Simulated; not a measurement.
# BOCl4, a composed functional: a self-consistent calculation at fixed positions

Program: an electronic-structure code (development build), plane waves with its own PAW datasets. The cell is a known structure type with other elements put in, then strained and with its atoms displaced. It was generated, and needn't be a real material.

## Input

Lengths are in Å, energies in eV and positions fractional. Keys for the starting density, mixing and convergence are left out.

```yaml
crystal:
  lattice:
    - [-0.04362, -0.006579, 3.907695]
    - [4.124373, -4.135384, 1.914536]
    - [4.25514, 4.222532, -2.007125]
  atoms:
    - { symbol: B, position: [0.005747, 0.947871, 0.977158] }
    - { symbol: O, position: [0.493937, 0.017082, 0.992915] }
    - { symbol: Cl, position: [0.374725, 0.821287, 0.344609] }
    - { symbol: Cl, position: [0.156124, 0.700063, 0.848395] }
    - { symbol: Cl, position: [0.850183, 0.189929, 0.697882] }
    - { symbol: Cl, position: [0.973549, 0.353957, 0.147332] }
kpoints:
  mp_grid: { grid: [5, 3, 3], shift: [0.0, 0.0, 0.5] }
magnetization:
  spin_polarized: false
scf:
  occupations: { method: methfessel_paxton, width: 0.1902 }
  lower_state_search: "off"
hamiltonian:
  pseudopotentials: { kind: paw }
  xc: { exchange: r2scan, correlation: pbesol }
basis:
  ecutwfc: 500
```

## Result

- Free energy: -5067.0835 eV per cell, -844.5139 eV per atom (its zero depends on the PAW datasets)
- Energy extrapolated to zero smearing: -5067.0731 eV per cell
- Valence electrons: 37
- k-points at the start of the run: 23
- Spin: not polarised

Electrons near each atom are the smooth valence density's integral over a sphere (radii in Å: B 1.15, O 0.95, Cl 1.28). The spheres may overlap, only waves up to 11 Å⁻¹ are summed, and the values aren't ionic charges.

| Atom | Electrons |
|---|---|
| B 1 | 2.61 |
| O 2 | 5.32 |
| Cl 3 | 5.99 |
| Cl 4 | 6.38 |
| Cl 5 | 6.00 |
| Cl 6 | 5.93 |

Long-wave Fourier components of the smooth valence density, as its integral over the cell times exp(-iG·r), in electrons:

| h k l | d, Å | Re | Im |
|---|---|---|---|
| 0 0 1 | 5.976 | 9.46 | 1.25 |
| 0 1 0 | 5.853 | 6.93 | 0.89 |
| 0 1 1 | 4.188 | 3.15 | 0.93 |
| 0 1 -1 | 4.175 | 1.17 | -2.22 |
| 1 0 -1 | 3.571 | 3.61 | -4.70 |
| 1 1 -1 | 3.543 | 2.80 | -3.32 |
| 1 0 0 | 3.535 | 2.53 | -2.63 |
| 1 1 0 | 3.511 | 2.61 | -4.57 |
| 0 0 2 | 2.988 | -0.78 | 1.78 |
| 0 2 0 | 2.927 | -3.17 | 1.34 |
| 1 0 -2 | 2.744 | -11.4 | 3.59 |
| 1 1 -2 | 2.729 | -3.40 | -0.03 |
| 1 -1 -1 | 2.716 | -5.06 | -1.71 |
| 1 -1 0 | 2.698 | -12.3 | 3.47 |

This state isn't known to be the ground state.
